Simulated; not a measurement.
# Pb4Mg4Ba2, revPBE with spin-orbit coupling: a self-consistent calculation at fixed positions

Program: an electronic-structure code (development build), plane waves with its own PAW datasets. The cell matches entry 7222660 of the Crystallography Open Database, at 0.995 times its volume per atom.

## Input

Lengths are in Å, energies in eV and positions fractional. Keys for the starting density, mixing and convergence are left out.

```yaml
crystal:
  lattice:
    - [4.99199, 0.0, 0.0]
    - [0.0, 4.99199, 0.0]
    - [0.0, 0.0, 12.090599]
  atoms:
    - { symbol: Pb, position: [0.0, 0.5, 0.867] }
    - { symbol: Pb, position: [0.5, 0.0, 0.133] }
    - { symbol: Mg, position: [0.0, 0.0, 0.0] }
    - { symbol: Mg, position: [0.5, 0.5, 0.0] }
    - { symbol: Mg, position: [0.0, 0.5, 0.631] }
    - { symbol: Mg, position: [0.5, 0.0, 0.369] }
    - { symbol: Ba, position: [0.0, 0.5, 0.253] }
    - { symbol: Ba, position: [0.5, 0.0, 0.747] }
    - { symbol: Pb, position: [0.0, 0.0, 0.5] }
    - { symbol: Pb, position: [0.5, 0.5, 0.5] }
kpoints:
  mp_grid: { grid: [4, 4, 2], shift: [0.5, 0.5, 0.0] }
magnetization:
  noncollinear: true
  spin_orbit: true
scf:
  occupations: { method: gaussian, width: 0.0932 }
hamiltonian:
  pseudopotentials: { kind: paw_fr }
  xc: revpbe
basis:
  ecutwfc: 420
```

## Result

- Free energy: -67453.2238 eV per cell, -6745.3224 eV per atom (its zero depends on the PAW datasets)
- Energy extrapolated to zero smearing: -67453.2107 eV per cell
- Valence electrons: 116
- k-points at the start of the run: 6
- Spin: spinor wavefunctions, with every site's spin moment under 0.01 μB

Electrons near each atom are the smooth valence density's integral over a sphere (radii in Å: Pb 1.40, Mg 1.40, Ba 1.40). The spheres may overlap, only waves up to 11 Å⁻¹ are summed, and the values aren't ionic charges.

| Atom | Electrons |
|---|---|
| Pb 1 | 12.22 |
| Pb 2 | 12.22 |
| Mg 3 | 8.85 |
| Mg 4 | 8.85 |
| Mg 5 | 8.94 |
| Mg 6 | 8.94 |
| Ba 7 | 7.35 |
| Ba 8 | 7.35 |
| Pb 9 | 12.16 |
| Pb 10 | 12.16 |

Long-wave Fourier components of the smooth valence density, as its integral over the cell times exp(-iG·r), in electrons:

| h k l | d, Å | Re | Im |
|---|---|---|---|
| 0 0 1 | 12.091 | -2.94 | 0.00 |
| 0 0 2 | 6.045 | 23.0 | 0.00 |
| 0 1 1 | 4.614 | 0.00 | -16.0 |
| 0 1 -1 | 4.614 | 0.00 | 16.0 |
| 1 0 1 | 4.614 | 0.00 | 16.0 |
| 1 0 -1 | 4.614 | 0.00 | -16.0 |
| 0 0 3 | 4.030 | -6.11 | 0.00 |
| 0 1 2 | 3.849 | 0.00 | -3.58 |
| 0 1 -2 | 3.849 | 0.00 | 3.58 |
| 1 0 2 | 3.849 | 0.00 | 3.58 |
| 1 0 -2 | 3.849 | 0.00 | -3.58 |
| 1 1 0 | 3.530 | -8.70 | 0.00 |
| 1 -1 0 | 3.530 | -8.70 | 0.00 |
| 1 1 1 | 3.388 | -3.17 | 0.00 |

This state isn't known to be the ground state.
